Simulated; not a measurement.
# O7Zn2V2, a composed functional: a self-consistent calculation at fixed positions

Program: an electronic-structure code (development build), plane waves with its own PAW datasets. The cell matches entry 1537547 of the Crystallography Open Database, at 1.000 times its volume per atom.

## Input

Lengths are in Å, energies in eV and positions fractional. Keys for the starting density, mixing and convergence are left out.

```yaml
crystal:
  lattice:
    - [3.4662, 4.2197, 0.0]
    - [3.4662, -4.2197, 0.0]
    - [1.57786, 0.0, -4.77885]
  atoms:
    - { symbol: O, position: [0.4091, 0.4091, 0.795] }
    - { symbol: O, position: [0.5909, 0.5909, 0.205] }
    - { symbol: O, position: [0.367, 0.0632, 0.2915] }
    - { symbol: O, position: [0.9368, 0.633, 0.7085] }
    - { symbol: O, position: [0.633, 0.9368, 0.7085] }
    - { symbol: O, position: [0.0632, 0.367, 0.2915] }
    - { symbol: Zn, position: [0.3158, 0.6842, 0.5] }
    - { symbol: Zn, position: [0.6842, 0.3158, 0.5] }
    - { symbol: V, position: [0.2174, 0.2174, 0.0951], spin: 2.0 }
    - { symbol: V, position: [0.7826, 0.7826, 0.9049], spin: 2.0 }
    - { symbol: O, position: [0.0, 0.0, 0.0] }
kpoints:
  mp_grid: { grid: [4, 4, 4], shift: [0.0, 0.0, 0.0] }
magnetization:
  spin_polarized: true
scf:
  occupations: { method: fermi_dirac }
hamiltonian:
  pseudopotentials: { kind: paw }
  xc: { exchange: r2scan, correlation: pbe }
basis:
  ecutwfc: 500
```

## Result

- Free energy: -16469.2864 eV per cell, -1497.2079 eV per atom (its zero depends on the PAW datasets)
- Energy extrapolated to zero smearing: -16469.2864 eV per cell
- Valence electrons: 92
- k-points at the start of the run: 24
- Spin: collinear, with every site's spin moment under 0.01 μB

Electrons near each atom are the smooth valence density's integral over a sphere (radii in Å: O 0.95, Zn 1.40, V 1.40). The spheres may overlap, only waves up to 11 Å⁻¹ are summed, and the values aren't ionic charges.

| Atom | Electrons |
|---|---|
| O 1 | 5.83 |
| O 2 | 5.83 |
| O 3 | 5.85 |
| O 4 | 5.85 |
| O 5 | 5.85 |
| O 6 | 5.85 |
| Zn 7 | 11.17 |
| Zn 8 | 11.17 |
| V 9 | 15.61 |
| V 10 | 15.61 |
| O 11 | 5.90 |

Long-wave Fourier components of the smooth valence density, as the integral over the cell of the density times exp(-iG·r), in electrons:

| h k l | d, Å | Re | Im |
|---|---|---|---|
| 0 1 0 | 5.191 | -4.89 | 0.00 |
| 1 0 0 | 5.191 | -4.89 | 0.00 |
| 0 0 1 | 4.779 | -0.05 | 0.00 |
| 1 -1 0 | 4.220 | 15.5 | 0.00 |
| 0 1 1 | 4.050 | -3.63 | 0.00 |
| 1 0 1 | 4.050 | -3.63 | 0.00 |
| 1 1 0 | 3.291 | -6.97 | 0.00 |
| 1 1 1 | 3.224 | -39.9 | 0.00 |
| 1 -1 1 | 3.163 | 34.3 | 0.00 |
| 1 -1 -1 | 3.163 | 34.3 | 0.00 |
| 0 1 -1 | 3.149 | 26.1 | 0.00 |
| 1 0 -1 | 3.149 | 26.1 | 0.00 |
| 0 2 0 | 2.595 | -11.6 | 0.00 |
| 2 0 0 | 2.595 | -11.6 | 0.00 |

This state isn't known to be the ground state.
